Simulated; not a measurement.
# Se3TiZr, r2SCAN: a self-consistent calculation at fixed positions

Program: an electronic-structure code (development build), plane waves with its own PAW datasets. The cell is a crystal's, with a point defect. It was generated, and needn't be a real material.

## Input

Lengths are in Å, energies in eV and positions fractional. Keys for the starting density, mixing and convergence are left out.

```yaml
crystal:
  lattice:
    - [6.41613, 0.079185, 0.004593]
    - [0.047628, 3.730613, -0.012581]
    - [0.004668, -0.021259, 6.057086]
  atoms:
    - { symbol: Se, position: [0.260778, 0.983199, 0.322986] }
    - { symbol: Ti, position: [0.962207, 0.985789, 0.036331] }
    - { symbol: Se, position: [0.250108, 0.486911, 0.838726] }
    - { symbol: Se, position: [0.757517, 0.438542, 0.191681] }
    - { symbol: Zr, position: [0.997508, 0.459076, 0.475734] }
kpoints:
  mp_grid: { grid: [3, 5, 3], shift: [0.5, 0.5, 0.0] }
magnetization:
  spin_polarized: false
scf:
  occupations: { method: fermi_dirac, width: 0.0218 }
  lower_state_search: "off"
hamiltonian:
  pseudopotentials: { kind: paw }
  xc: r2scan
basis:
  ecutwfc: 500
```

## Result

- Free energy: -23137.2180 eV per cell, -4627.4436 eV per atom (its zero depends on the PAW datasets)
- Energy extrapolated to zero smearing: -23137.2149 eV per cell
- Valence electrons: 72
- k-points at the start of the run: 23
- Spin: not polarised

Electrons near each atom are the smooth valence density's integral over a sphere (radii in Å: Se 1.40, Ti 1.40, Zr 1.40). The spheres may overlap, only waves up to 11 Å⁻¹ are summed, and the values aren't ionic charges.

| Atom | Electrons |
|---|---|
| Se 1 | 15.09 |
| Ti 2 | 10.81 |
| Se 3 | 14.93 |
| Se 4 | 15.44 |
| Zr 5 | 10.09 |

Long-wave Fourier components of the smooth valence density, as its integral over the cell times exp(-iG·r), in electrons:

| h k l | d, Å | Re | Im |
|---|---|---|---|
| 1 0 0 | 6.415 | 19.7 | -12.2 |
| 0 0 1 | 6.057 | 6.85 | -17.9 |
| 1 0 1 | 4.407 | 13.5 | 2.39 |
| 1 0 -1 | 4.400 | -11.2 | 8.70 |
| 0 1 0 | 3.730 | -10.1 | -5.53 |
| 1 1 0 | 3.260 | 4.45 | -10.2 |
| 2 0 0 | 3.207 | -20.7 | 6.10 |
| 1 -1 0 | 3.190 | -4.42 | -7.50 |
| 0 1 -1 | 3.186 | 0.81 | 10.3 |
| 0 1 1 | 3.166 | -3.69 | -10.9 |
| 0 0 2 | 3.029 | -7.63 | 9.83 |
| 1 1 -1 | 2.877 | 40.0 | 15.4 |
| 1 1 1 | 2.864 | -15.2 | 5.15 |
| 2 0 1 | 2.836 | -0.97 | 10.7 |

This state isn't known to be the ground state.
